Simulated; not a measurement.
# Ta2V4, PBE: a self-consistent calculation at fixed positions

Program: an electronic-structure code (development build), plane waves with its own PAW datasets. The cell matches entry 1527465 of the Crystallography Open Database, at 0.979 times its volume per atom.

## Input

Lengths are in Å, energies in eV and positions fractional. Keys for the starting density, mixing and convergence are left out.

```yaml
crystal:
  lattice:
    - [0.0, 3.554523, 3.554523]
    - [3.554523, 0.0, 3.554523]
    - [3.554523, 3.554523, 0.0]
  atoms:
    - { symbol: Ta, position: [0.0, 0.0, 0.0] }
    - { symbol: Ta, position: [0.25, 0.25, 0.25] }
    - { symbol: V, position: [0.625, 0.625, 0.625] }
    - { symbol: V, position: [0.125, 0.625, 0.625] }
    - { symbol: V, position: [0.625, 0.625, 0.125] }
    - { symbol: V, position: [0.625, 0.125, 0.625] }
kpoints:
  mp_grid: { grid: [5, 5, 5], shift: [0.0, 0.0, 0.0] }
magnetization:
  spin_polarized: false
scf:
  occupations: { method: fermi_dirac }
  lower_state_search: "off"
hamiltonian:
  pseudopotentials: { kind: paw }
  xc: pbe
basis:
  ecutwfc: 420
```

## Result

- Free energy: -31514.9584 eV per cell, -5252.4931 eV per atom (its zero depends on the PAW datasets)
- Energy extrapolated to zero smearing: -31514.8405 eV per cell
- Valence electrons: 78
- k-points at the start of the run: 10
- Spin: not polarised

Electrons near each atom are the smooth valence density's integral over a sphere (radii in Å: Ta 1.40, V 1.40). The spheres may overlap, only waves up to 11 Å⁻¹ are summed, and the values aren't ionic charges.

| Atom | Electrons |
|---|---|
| Ta 1 | 11.16 |
| Ta 2 | 11.16 |
| V 3 | 12.66 |
| V 4 | 12.66 |
| V 5 | 12.66 |
| V 6 | 12.66 |

Long-wave Fourier components of the smooth valence density, as its integral over the cell times exp(-iG·r), in electrons:

| h k l | d, Å | Re | Im |
|---|---|---|---|
| 0 1 0 | 4.104 | -5.44 | 5.44 |
| 1 0 0 | 4.104 | -5.44 | 5.44 |
| 1 1 1 | 4.104 | -5.44 | -5.44 |
| 0 0 1 | 4.104 | -5.44 | 5.44 |
| 1 1 2 | 2.513 | 10.2 | 0.00 |
| 1 2 1 | 2.513 | 10.2 | 0.00 |
| 1 -1 0 | 2.513 | 10.2 | 0.00 |
| 2 1 1 | 2.513 | 10.2 | 0.00 |
| 0 1 -1 | 2.513 | 10.2 | 0.00 |
| 1 0 -1 | 2.513 | 10.2 | 0.00 |
| 0 1 2 | 2.143 | 12.6 | 12.6 |
| 0 2 1 | 2.143 | 12.6 | 12.6 |
| 1 0 2 | 2.143 | 12.6 | 12.6 |
| 1 1 -1 | 2.143 | 12.6 | -12.6 |

This state isn't known to be the ground state.
